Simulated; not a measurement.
# Au2HgSi2, PBE: a self-consistent calculation at fixed positions

Program: an electronic-structure code (development build), plane waves with its own PAW datasets. The cell is a known structure type with other elements put in, then strained and with its atoms displaced. It was generated, and needn't be a real material.

## Input

Lengths are in Å, energies in eV and positions fractional. Keys for the starting density, mixing and convergence are left out.

```yaml
crystal:
  lattice:
    - [0.041451, 4.227021, -0.027545]
    - [4.315071, 0.041451, -0.03635]
    - [2.221992, 2.167374, -5.12325]
  atoms:
    - { symbol: Au, position: [0.710746, 0.249739, 0.499211] }
    - { symbol: Au, position: [0.244654, 0.782238, 0.494973] }
    - { symbol: Hg, position: [0.054318, 0.96652, 0.034626] }
    - { symbol: Si, position: [0.447467, 0.450466, 0.21786] }
    - { symbol: Si, position: [0.592346, 0.587354, 0.787249] }
kpoints:
  mp_grid: { grid: [5, 5, 4], shift: [0.0, 0.5, 0.0] }
magnetization:
  spin_polarized: false
scf:
  occupations: { method: gaussian, width: 0.0191 }
  lower_state_search: "off"
hamiltonian:
  pseudopotentials: { kind: paw }
  xc: pbe
basis:
  ecutwfc: 420
```

## Result

- Free energy: -41382.3861 eV per cell, -8276.4772 eV per atom (its zero depends on the PAW datasets)
- Energy extrapolated to zero smearing: -41382.3859 eV per cell
- Valence electrons: 66
- k-points at the start of the run: 51
- Spin: not polarised

Electrons near each atom are the smooth valence density's integral over a sphere (radii in Å: Au 1.40, Hg 1.40, Si 1.40). The spheres may overlap, only waves up to 11 Å⁻¹ are summed, and the values aren't ionic charges.

| Atom | Electrons |
|---|---|
| Au 1 | 18.04 |
| Au 2 | 17.96 |
| Hg 3 | 18.55 |
| Si 4 | 3.68 |
| Si 5 | 3.43 |

Long-wave Fourier components of the smooth valence density, as its integral over the cell times exp(-iG·r), in electrons:

| h k l | d, Å | Re | Im |
|---|---|---|---|
| 0 0 1 | 5.090 | -14.2 | -4.20 |
| 0 1 1 | 3.996 | 10.3 | 0.40 |
| 0 1 0 | 3.948 | 14.2 | 3.24 |
| 1 0 1 | 3.921 | 13.0 | -7.16 |
| 1 0 0 | 3.886 | 7.82 | -4.99 |
| 1 1 1 | 3.048 | -9.42 | -6.22 |
| 1 -1 0 | 2.990 | -9.96 | -12.1 |
| 0 1 2 | 2.689 | 13.4 | -2.73 |
| 1 0 2 | 2.663 | 7.05 | -8.28 |
| 0 1 -1 | 2.646 | 8.02 | 4.87 |
| 1 1 2 | 2.640 | 29.3 | -4.28 |
| 1 0 -1 | 2.630 | 13.7 | -1.12 |
| 1 1 0 | 2.591 | 31.3 | -0.81 |
| 1 -1 -1 | 2.581 | 30.1 | 0.89 |

This state isn't known to be the ground state.
